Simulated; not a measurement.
# S4GeHgLi2, a composed functional: a self-consistent calculation at fixed positions

Program: an electronic-structure code (development build), plane waves with its own PAW datasets. The cell is a known structure type with other elements put in, at an estimated volume. It was generated, and needn't be a real material.

## Input

Lengths are in Å, energies in eV and positions fractional. Keys for the starting density, mixing and convergence are left out.

```yaml
crystal:
  lattice:
    - [0.0, 5.545424, 0.0]
    - [5.545424, 0.0, 0.0]
    - [2.772712, 2.772712, -5.326985]
  atoms:
    - { symbol: S, position: [0.4, 0.4, 0.7358] }
    - { symbol: S, position: [0.6, 0.1358, 0.2642] }
    - { symbol: S, position: [0.8642, 0.8642, 0.7358] }
    - { symbol: S, position: [0.1358, 0.6, 0.2642] }
    - { symbol: Ge, position: [0.5, 0.5, 0.0] }
    - { symbol: Hg, position: [0.0, 0.0, 0.0] }
    - { symbol: Li, position: [0.75, 0.25, 0.5] }
    - { symbol: Li, position: [0.25, 0.75, 0.5] }
kpoints:
  mp_grid: { grid: [4, 4, 4], shift: [0.0, 0.0, 0.0] }
magnetization:
  spin_polarized: false
scf:
  occupations: { method: fermi_dirac }
  lower_state_search: "off"
hamiltonian:
  pseudopotentials: { kind: paw }
  xc: { exchange: { b88: 0.56, rpw86: 0.44 }, correlation: pbe }
basis:
  ecutwfc: 420
```

## Result

- Free energy: -22244.9294 eV per cell, -2780.6162 eV per atom (its zero depends on the PAW datasets)
- Energy extrapolated to zero smearing: -22244.9293 eV per cell
- Valence electrons: 64
- k-points at the start of the run: 13
- Spin: not polarised

Electrons near each atom are the smooth valence density's integral over a sphere (radii in Å: S 1.32, Ge 1.40, Hg 1.40, Li 1.40). The spheres may overlap, only waves up to 11 Å⁻¹ are summed, and the values aren't ionic charges.

| Atom | Electrons |
|---|---|
| S 1 | 5.38 |
| S 2 | 5.38 |
| S 3 | 5.38 |
| S 4 | 5.38 |
| Ge 5 | 13.08 |
| Hg 6 | 18.63 |
| Li 7 | 3.15 |
| Li 8 | 3.15 |

Long-wave Fourier components of the smooth valence density, as its integral over the cell times exp(-iG·r), in electrons:

| h k l | d, Å | Re | Im |
|---|---|---|---|
| 0 0 1 | 5.327 | 22.4 | 0.00 |
| 0 1 0 | 4.919 | 3.36 | 0.00 |
| 0 1 1 | 4.919 | 3.36 | 0.00 |
| 1 0 0 | 4.919 | 3.36 | 0.00 |
| 1 0 1 | 4.919 | 3.36 | 0.00 |
| 1 1 1 | 3.921 | 21.5 | 0.00 |
| 1 -1 0 | 3.921 | 21.5 | 0.00 |
| 1 1 0 | 3.158 | 26.6 | 11.4 |
| 1 1 2 | 3.158 | 26.6 | -11.4 |
| 1 -1 1 | 3.158 | 26.6 | 11.4 |
| 1 -1 -1 | 3.158 | 26.6 | -11.4 |
| 0 1 2 | 2.991 | 3.93 | 0.00 |
| 0 1 -1 | 2.991 | 3.93 | 0.00 |
| 1 0 2 | 2.991 | 3.93 | 0.00 |

This state isn't known to be the ground state.
